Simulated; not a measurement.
# Li4Cl8W2, a composed functional: a self-consistent calculation at fixed positions

Program: an electronic-structure code (development build), plane waves with its own PAW datasets. The cell is a slab in vacuum. It was generated, and needn't be a real material.

## Input

Lengths are in Å, energies in eV and positions fractional. Keys for the starting density, mixing and convergence are left out.

```yaml
crystal:
  lattice:
    - [9.530775, 0.0, 0.0]
    - [2.38285, -6.724966, 0.0]
    - [0.0, 0.0, 20.927384]
  atoms:
    - { symbol: Li, position: [0.238473, 0.300794, 0.4931705] }
    - { symbol: Li, position: [0.452554, 0.697539, 0.55316142] }
    - { symbol: Li, position: [0.060291, 0.0308, 0.59383361] }
    - { symbol: Li, position: [0.83449, 0.61023, 0.54282942] }
    - { symbol: Cl, position: [0.21568, 0.475014, 0.40616639] }
    - { symbol: Cl, position: [0.201336, 0.921632, 0.52905134] }
    - { symbol: Cl, position: [0.587165, 0.587057, 0.46605819] }
    - { symbol: Cl, position: [0.077276, 0.43294, 0.56194929] }
    - { symbol: Cl, position: [0.783121, 0.238073, 0.56600442] }
    - { symbol: Cl, position: [0.851609, 0.853977, 0.43986289] }
    - { symbol: Cl, position: [0.53535, 0.128638, 0.52024415] }
    - { symbol: Cl, position: [0.92845, 0.246358, 0.43062244] }
    - { symbol: W, position: [0.108039, 0.868818, 0.4214568] }
    - { symbol: W, position: [0.694078, 0.233007, 0.46344932] }
kpoints:
  mp_grid: { grid: [2, 3, 1], shift: [0.0, 0.0, 0.0] }
magnetization:
  spin_polarized: false
scf:
  occupations: { method: fermi_dirac, width: 0.0511 }
  lower_state_search: "off"
hamiltonian:
  pseudopotentials: { kind: paw }
  xc: { exchange: slater, correlation: pbe }
efield:
  axis: 3
  dipole_correction: true
  amplitude: -0.084
basis:
  ecutwfc: 420
```

## Result

- Free energy: -29092.4536 eV per cell, -2078.0324 eV per atom (its zero depends on the PAW datasets)
- Energy extrapolated to zero smearing: -29092.3597 eV per cell
- Valence electrons: 96
- k-points at the start of the run: 4
- Spin: not polarised

Electrons near each atom are the smooth valence density's integral over a sphere (radii in Å: Li 1.40, Cl 1.28, W 1.40). The spheres may overlap, only waves up to 11 Å⁻¹ are summed, and the values aren't ionic charges.

| Atom | Electrons |
|---|---|
| Li 1 | 3.09 |
| Li 2 | 2.61 |
| Li 3 | 3.14 |
| Li 4 | 2.50 |
| Cl 5 | 6.13 |
| Cl 6 | 6.29 |
| Cl 7 | 6.22 |
| Cl 8 | 6.21 |
| Cl 9 | 6.25 |
| Cl 10 | 6.13 |
| Cl 11 | 6.29 |
| Cl 12 | 6.19 |
| W 13 | 12.05 |
| W 14 | 12.57 |

Long-wave Fourier components of the smooth valence density, as its integral over the cell times exp(-iG·r), in electrons:

| h k l | d, Å | Re | Im |
|---|---|---|---|
| 0 0 1 | 20.927 | -88.1 | -9.76 |
| 0 0 2 | 10.464 | 67.1 | 16.3 |
| 1 0 0 | 8.983 | 15.4 | 5.45 |
| 1 0 1 | 8.255 | -13.7 | -10.3 |
| 1 0 -1 | 8.255 | -11.2 | -2.25 |
| 0 0 3 | 6.976 | -39.4 | -17.8 |
| 1 0 2 | 6.816 | 5.44 | 14.6 |
| 1 0 -2 | 6.816 | 3.62 | 1.57 |
| 0 1 0 | 6.725 | 5.09 | -11.5 |
| 1 1 0 | 6.531 | 23.8 | 4.81 |
| 0 1 1 | 6.402 | -1.60 | 10.2 |
| 0 1 -1 | 6.402 | -8.27 | 12.1 |
| 1 1 1 | 6.234 | -16.0 | -10.3 |
| 1 1 -1 | 6.234 | -27.2 | 2.16 |

This state isn't known to be the ground state.
